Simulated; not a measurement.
# I4S4O2, r2SCAN: a self-consistent calculation at fixed positions

Program: an electronic-structure code (development build), plane waves with its own PAW datasets. The cell is a known structure type with other elements put in, at an estimated volume, with no exact symmetry. It was generated, and needn't be a real material.

## Input

Lengths are in Å, energies in eV and positions fractional. Keys for the starting density, mixing and convergence are left out.

```yaml
crystal:
  lattice:
    - [-0.06234398, 0.0024571, 5.96696459]
    - [6.81111981, 0.05166594, -0.07137064]
    - [3.48188168, 6.05729312, -3.01670952]
  atoms:
    - { symbol: I, position: [0.845481, 0.290731, 0.713496] }
    - { symbol: I, position: [0.138377, 0.665008, 0.331502] }
    - { symbol: I, position: [0.631976, 0.008522, 0.297276] }
    - { symbol: I, position: [0.347558, 0.984068, 0.7024] }
    - { symbol: S, position: [0.61338, 0.568406, 0.159858] }
    - { symbol: S, position: [0.438868, 0.406627, 0.830388] }
    - { symbol: S, position: [0.923246, 0.765506, 0.805993] }
    - { symbol: S, position: [0.082647, 0.249726, 0.174588] }
    - { symbol: O, position: [0.28, 0.509474, 0.006402] }
    - { symbol: O, position: [0.741478, 0.513172, 0.006004] }
kpoints:
  mp_grid: { grid: [4, 3, 3], shift: [0.0, 0.0, 0.0] }
magnetization:
  spin_polarized: false
scf:
  occupations: { method: methfessel_paxton, width: 0.0174 }
  lower_state_search: "off"
hamiltonian:
  pseudopotentials: { kind: paw }
  xc: r2scan
basis:
  ecutwfc: 500
```

## Result

- Free energy: -34859.2872 eV per cell, -3485.9287 eV per atom (its zero depends on the PAW datasets)
- Energy extrapolated to zero smearing: -34859.2871 eV per cell
- Valence electrons: 104
- k-points at the start of the run: 19
- Spin: not polarised

Electrons near each atom are the smooth valence density's integral over a sphere (radii in Å: I 1.40, S 1.32, O 0.95). The spheres may overlap, only waves up to 11 Å⁻¹ are summed, and the values aren't ionic charges.

| Atom | Electrons |
|---|---|
| I 1 | 14.92 |
| I 2 | 14.96 |
| I 3 | 14.91 |
| I 4 | 14.92 |
| S 5 | 5.23 |
| S 6 | 4.86 |
| S 7 | 4.84 |
| S 8 | 4.82 |
| O 9 | 5.40 |
| O 10 | 5.52 |

Long-wave Fourier components of the smooth valence density, as its integral over the cell times exp(-iG·r), in electrons:

| h k l | d, Å | Re | Im |
|---|---|---|---|
| 0 0 1 | 6.032 | 0.57 | 1.45 |
| 0 1 1 | 5.969 | -1.17 | 0.70 |
| 0 1 0 | 5.892 | -0.75 | -0.74 |
| 1 0 0 | 5.350 | -1.42 | 0.84 |
| 1 0 -1 | 5.346 | -3.20 | 2.80 |
| 1 -1 -1 | 4.535 | 3.31 | -0.67 |
| 1 1 0 | 4.441 | -0.33 | 1.04 |
| 1 -1 -2 | 3.641 | 27.2 | 4.87 |
| 1 -1 0 | 3.609 | -27.3 | -0.11 |
| 1 1 1 | 3.595 | 27.8 | 2.73 |
| 1 1 -1 | 3.559 | -24.4 | -9.90 |
| 0 1 2 | 3.486 | -33.9 | 2.38 |
| 0 1 -1 | 3.440 | -29.0 | -5.11 |
| 0 2 1 | 3.405 | -15.2 | -3.68 |

This state isn't known to be the ground state.
